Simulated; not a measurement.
# Os2Ge4, PBEsol +U: a self-consistent calculation at fixed positions

Program: an electronic-structure code (development build), plane waves with its own PAW datasets. The cell is a known structure type with other elements put in, at an estimated volume. It was generated, and needn't be a real material.

## Input

Lengths are in Å, energies in eV and positions fractional. Keys for the starting density, mixing and convergence are left out.

```yaml
crystal:
  lattice:
    - [0.0, 0.0, 5.002387]
    - [3.065607, -3.065607, 2.501193]
    - [3.065607, 3.065607, -2.501193]
  atoms:
    - { symbol: Os, position: [0.25, 0.0, 0.0] }
    - { symbol: Os, position: [0.75, 0.0, 0.0] }
    - { symbol: Ge, position: [0.16143, 0.17714, 0.5] }
    - { symbol: Ge, position: [0.33857, 0.5, 0.17714] }
    - { symbol: Ge, position: [0.83857, 0.82286, 0.5] }
    - { symbol: Ge, position: [0.66143, 0.5, 0.82286] }
kpoints:
  mp_grid: { grid: [5, 4, 4], shift: [0.0, 0.0, 0.0] }
magnetization:
  spin_polarized: false
scf:
  occupations: { method: cold, width: 0.2922 }
  lower_state_search: "off"
hamiltonian:
  pseudopotentials: { kind: paw }
  xc: pbesol
  hubbard:
    projectors: all-electron-ortho-atomic
    sites: [{ species: Os, l: d, u_eff: 1.12 }]
basis:
  ecutwfc: 420
```

## Result

- Free energy: -39512.6462 eV per cell, -6585.4410 eV per atom (its zero depends on the PAW datasets)
- Energy extrapolated to zero smearing: -39512.6412 eV per cell
- Valence electrons: 88
- k-points at the start of the run: 27
- Spin: not polarised

Electrons near each atom are the smooth valence density's integral over a sphere (radii in Å: Os 1.40, Ge 1.40). The spheres may overlap, only waves up to 11 Å⁻¹ are summed, and the values aren't ionic charges.

| Atom | Electrons |
|---|---|
| Os 1 | 15.31 |
| Os 2 | 15.31 |
| Ge 3 | 13.17 |
| Ge 4 | 13.17 |
| Ge 5 | 13.17 |
| Ge 6 | 13.17 |

Eigenvalues of the Hubbard occupation matrices (for one spin):

- Os 1 5d: 0.67 0.67 0.73 0.75 0.77
- Os 2 5d: 0.67 0.67 0.73 0.75 0.77

Long-wave Fourier components of the smooth valence density, as its integral over the cell times exp(-iG·r), in electrons:

| h k l | d, Å | Re | Im |
|---|---|---|---|
| 0 0 1 | 4.335 | 11.3 | 0.00 |
| 0 1 0 | 4.335 | 11.3 | 0.00 |
| 0 1 1 | 3.066 | 1.47 | 0.00 |
| 0 1 -1 | 3.066 | 1.47 | 0.00 |
| 2 1 -1 | 2.501 | 19.7 | 0.00 |
| 1 0 1 | 2.404 | -25.5 | 0.00 |
| 1 0 -2 | 2.404 | 25.5 | 0.00 |
| 1 1 1 | 2.404 | 25.5 | 0.00 |
| 1 1 -2 | 2.404 | -25.5 | 0.00 |
| 1 2 0 | 2.404 | -25.5 | 0.00 |
| 1 2 -1 | 2.404 | 25.5 | 0.00 |
| 1 -1 0 | 2.404 | 25.5 | 0.00 |
| 1 -1 -1 | 2.404 | -25.5 | 0.00 |
| 0 0 2 | 2.168 | 17.7 | 0.00 |

This state isn't known to be the ground state.
